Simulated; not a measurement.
# Ca2S2O8, r2SCAN: a self-consistent calculation at fixed positions

Program: an electronic-structure code (development build), plane waves with its own PAW datasets. The cell is a slab in vacuum. It was generated, and needn't be a real material.

## Input

Lengths are in Å, energies in eV and positions fractional. Keys for the starting density, mixing and convergence are left out.

```yaml
crystal:
  lattice:
    - [4.687493, 0.0, 0.0]
    - [-0.660083, 4.734363, 0.0]
    - [0.0, 0.0, 15.413497]
  atoms:
    - { symbol: Ca, position: [0.369289, 0.324142, 0.273889] }
    - { symbol: Ca, position: [0.652824, 0.609269, 0.027535] }
    - { symbol: S, position: [0.150199, 0.171451, 0.040085] }
    - { symbol: S, position: [0.854501, 0.830798, 0.258685] }
    - { symbol: O, position: [0.8686, 0.197927, 0.040699] }
    - { symbol: O, position: [0.170178, 0.837935, 0.036591] }
    - { symbol: O, position: [0.147684, 0.842251, 0.268325] }
    - { symbol: O, position: [0.802833, 0.126548, 0.256109] }
    - { symbol: O, position: [0.327412, 0.355889, 0.116991] }
    - { symbol: O, position: [0.304936, 0.275241, 0.431233] }
    - { symbol: O, position: [0.716945, 0.680259, 0.346646] }
    - { symbol: O, position: [0.717862, 0.697079, 0.187238] }
kpoints:
  mp_grid: { grid: [4, 4, 1], shift: [0.0, 0.5, 0.0] }
magnetization:
  spin_polarized: false
scf:
  occupations: { method: cold, width: 0.0944 }
  lower_state_search: "off"
hamiltonian:
  pseudopotentials: { kind: paw }
  xc: r2scan
basis:
  ecutwfc: 500
```

## Result

- Free energy: -9999.4175 eV per cell, -833.2848 eV per atom (its zero depends on the PAW datasets)
- Energy extrapolated to zero smearing: -9999.4053 eV per cell
- Valence electrons: 80
- k-points at the start of the run: 8
- Spin: not polarised

Electrons near each atom are the smooth valence density's integral over a sphere (radii in Å: Ca 1.40, S 1.32, O 0.95). The spheres may overlap, only waves up to 11 Å⁻¹ are summed, and the values aren't ionic charges.

| Atom | Electrons |
|---|---|
| Ca 1 | 8.40 |
| Ca 2 | 8.37 |
| S 3 | 8.49 |
| S 4 | 10.72 |
| O 5 | 6.18 |
| O 6 | 5.79 |
| O 7 | 6.13 |
| O 8 | 6.00 |
| O 9 | 5.79 |
| O 10 | 5.17 |
| O 11 | 5.70 |
| O 12 | 6.12 |

Long-wave Fourier components of the smooth valence density, as the integral over the cell of the density times exp(-iG·r), in electrons:

| h k l | d, Å | Re | Im |
|---|---|---|---|
| 0 0 1 | 15.414 | 21.6 | -50.1 |
| 0 0 2 | 7.707 | -3.49 | -6.19 |
| 0 0 3 | 5.138 | 19.9 | -1.43 |
| 0 1 0 | 4.734 | -2.21 | -1.56 |
| 1 0 0 | 4.643 | 0.07 | 1.06 |
| 0 1 1 | 4.526 | 0.33 | 2.14 |
| 0 1 -1 | 4.526 | -1.40 | 1.53 |
| 1 0 1 | 4.445 | 6.87 | 3.46 |
| 1 0 -1 | 4.445 | 1.52 | 1.94 |
| 0 1 2 | 4.034 | -4.35 | -4.25 |
| 0 1 -2 | 4.034 | -2.88 | -6.32 |
| 1 0 2 | 3.977 | 1.05 | -7.50 |
| 1 0 -2 | 3.977 | 0.68 | -3.90 |
| 0 0 4 | 3.853 | 21.4 | -17.2 |

This state isn't known to be the ground state.
